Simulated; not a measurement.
# La2Cu2Si2, a composed functional: a self-consistent calculation at fixed positions

Program: an electronic-structure code (development build), plane waves with its own PAW datasets. The cell matches entry 1542213 of the Crystallography Open Database, at 0.972 times its volume per atom.

## Input

Lengths are in Å, energies in eV and positions fractional. Keys for the starting density, mixing and convergence are left out.

```yaml
crystal:
  lattice:
    - [4.224212, 0.0, 0.0]
    - [-2.112106, 3.658276, 0.0]
    - [0.0, 0.0, 8.07602]
  atoms:
    - { symbol: La, position: [0.0, 0.0, 0.0] }
    - { symbol: La, position: [0.0, 0.0, 0.5] }
    - { symbol: Cu, position: [0.3333, 0.6667, 0.25], spin: 1.0 }
    - { symbol: Cu, position: [0.6666, 0.3333, 0.75], spin: 1.0 }
    - { symbol: Si, position: [0.3333, 0.6667, 0.75] }
    - { symbol: Si, position: [0.6666, 0.3333, 0.25] }
kpoints:
  mp_grid: { grid: [3, 3, 1], shift: [0, 0, 0] }
magnetization:
  spin_polarized: true
scf:
  occupations: { method: fermi_dirac }
hamiltonian:
  pseudopotentials: { kind: paw }
  xc:
    exchange: pbe
    correlation: pbe
    exx: { coeff: 0.353, omega: 0.325 }
basis:
  ecutwfc: 420
```

## Result

The hybrid ran on the mesh above. Its free energy and density were then corrected to a 5×5×3 mesh, by adding the change that a PBE run showed between the two meshes.

- Free energy: -27037.4191 eV per cell, -4506.2365 eV per atom (its zero depends on the PAW datasets)
- Valence electrons: 68
- k-points at the start of the run: 4
- Spin: collinear
- Total spin moment of the cell: about 0.5 μB

Electrons near each atom are the smooth valence density's integral over a sphere (radii in Å: La 1.40, Cu 1.40, Si 1.40). The spheres may overlap, only waves up to 11 Å⁻¹ are summed, and the values aren't ionic charges. The spin moments are the program's own, from other spheres that don't overlap.

| Atom | Electrons | Spin moment, μB |
|---|---|---|
| La 1 | 8.20 | 0.11 |
| La 2 | 8.20 | 0.11 |
| Cu 3 | 18.72 | 0.04 |
| Cu 4 | 18.72 | 0.04 |
| Si 5 | 3.46 | -0.01 |
| Si 6 | 3.46 | -0.01 |

Long-wave Fourier components of the smooth valence density, as its integral over the cell times exp(-iG·r), in electrons:

| h k l | d, Å | Re | Im |
|---|---|---|---|
| 0 0 2 | 4.038 | -24.8 | 0.00 |
| 0 1 0 | 3.658 | -6.96 | 0.00 |
| 1 0 0 | 3.658 | -6.97 | -0.01 |
| 1 -1 0 | 3.658 | -6.97 | -0.01 |
| 0 1 1 | 3.332 | 23.9 | 0.00 |
| 0 1 -1 | 3.332 | -23.9 | 0.00 |
| 1 0 1 | 3.332 | -23.9 | -0.01 |
| 1 0 -1 | 3.332 | 23.9 | 0.01 |
| 1 -1 1 | 3.332 | 23.9 | 0.01 |
| 1 -1 -1 | 3.332 | -23.9 | -0.01 |
| 0 1 2 | 2.711 | 21.2 | 0.00 |
| 0 1 -2 | 2.711 | 21.2 | 0.00 |
| 1 0 2 | 2.711 | 21.2 | 0.00 |
| 1 0 -2 | 2.711 | 21.2 | 0.00 |

This state isn't known to be the ground state.
